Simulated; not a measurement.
# Ca3Al7Ag2, a composed functional: a self-consistent calculation at fixed positions

Program: an electronic-structure code (development build), plane waves with its own PAW datasets. The cell is strained, with displaced atoms. It was generated, and needn't be a real material.

## Input

Lengths are in Å, energies in eV and positions fractional. Keys for the starting density, mixing and convergence are left out.

```yaml
crystal:
  lattice:
    - [2.89537, 4.859379, 0.023922]
    - [-2.739447, 4.769357, 0.028788]
    - [-0.059714, -3.161174, 8.917877]
  atoms:
    - { symbol: Ca, position: [0.128585, 0.128912, 0.471257] }
    - { symbol: Ca, position: [0.927434, 0.856528, 0.577678] }
    - { symbol: Al, position: [0.623278, 0.606997, 0.279205] }
    - { symbol: Al, position: [0.145183, 0.485116, 0.249735] }
    - { symbol: Al, position: [0.616693, 0.02992, 0.243733] }
    - { symbol: Al, position: [0.902315, 0.435015, 0.706857] }
    - { symbol: Al, position: [0.421446, 0.411, 0.758666] }
    - { symbol: Al, position: [0.391097, 0.9356, 0.731864] }
    - { symbol: Al, position: [0.45641, 0.647155, 0.505798] }
    - { symbol: Ca, position: [0.061979, 0.986842, 0.026284] }
    - { symbol: Ag, position: [0.401696, 0.287926, 0.990695] }
    - { symbol: Ag, position: [0.665052, 0.601814, 0.997704] }
kpoints:
  mp_grid: { grid: [4, 4, 2], shift: [0.5, 0.0, 0.5] }
magnetization:
  spin_polarized: false
scf:
  occupations: { method: fermi_dirac, width: 0.0451 }
  lower_state_search: "off"
hamiltonian:
  pseudopotentials: { kind: paw }
  xc: { exchange: b88, correlation: pbe }
basis:
  ecutwfc: 420
```

## Result

- Free energy: -24461.4262 eV per cell, -2038.4522 eV per atom (its zero depends on the PAW datasets)
- Energy extrapolated to zero smearing: -24461.4124 eV per cell
- Valence electrons: 89
- k-points at the start of the run: 16
- Spin: not polarised

Electrons near each atom are the smooth valence density's integral over a sphere (radii in Å: Ca 1.40, Al 1.40, Ag 1.40). The spheres may overlap, only waves up to 11 Å⁻¹ are summed, and the values aren't ionic charges.

| Atom | Electrons |
|---|---|
| Ca 1 | 8.84 |
| Ca 2 | 8.69 |
| Al 3 | 2.16 |
| Al 4 | 2.02 |
| Al 5 | 2.11 |
| Al 6 | 2.15 |
| Al 7 | 2.19 |
| Al 8 | 2.36 |
| Al 9 | 2.46 |
| Ca 10 | 8.41 |
| Ag 11 | 18.19 |
| Ag 12 | 18.17 |

Long-wave Fourier components of the smooth valence density, as its integral over the cell times exp(-iG·r), in electrons:

| h k l | d, Å | Re | Im |
|---|---|---|---|
| 0 0 1 | 8.935 | 24.2 | 2.52 |
| 1 0 0 | 4.853 | -6.39 | -1.00 |
| 1 1 -1 | 4.728 | 1.02 | -0.87 |
| 0 1 0 | 4.726 | -2.61 | -3.91 |
| 1 0 -1 | 4.622 | -23.0 | 4.09 |
| 1 1 0 | 4.545 | -0.59 | -4.96 |
| 0 1 -1 | 4.504 | -15.3 | -6.00 |
| 0 0 2 | 4.468 | 42.2 | -4.34 |
| 1 0 1 | 3.979 | -23.6 | 4.14 |
| 0 1 1 | 3.913 | -17.7 | -6.37 |
| 1 1 -2 | 3.889 | -3.20 | -2.68 |
| 1 0 -2 | 3.622 | -8.66 | 6.00 |
| 1 1 1 | 3.601 | -5.90 | -0.74 |
| 0 1 -2 | 3.561 | -8.56 | -0.56 |

This state isn't known to be the ground state.
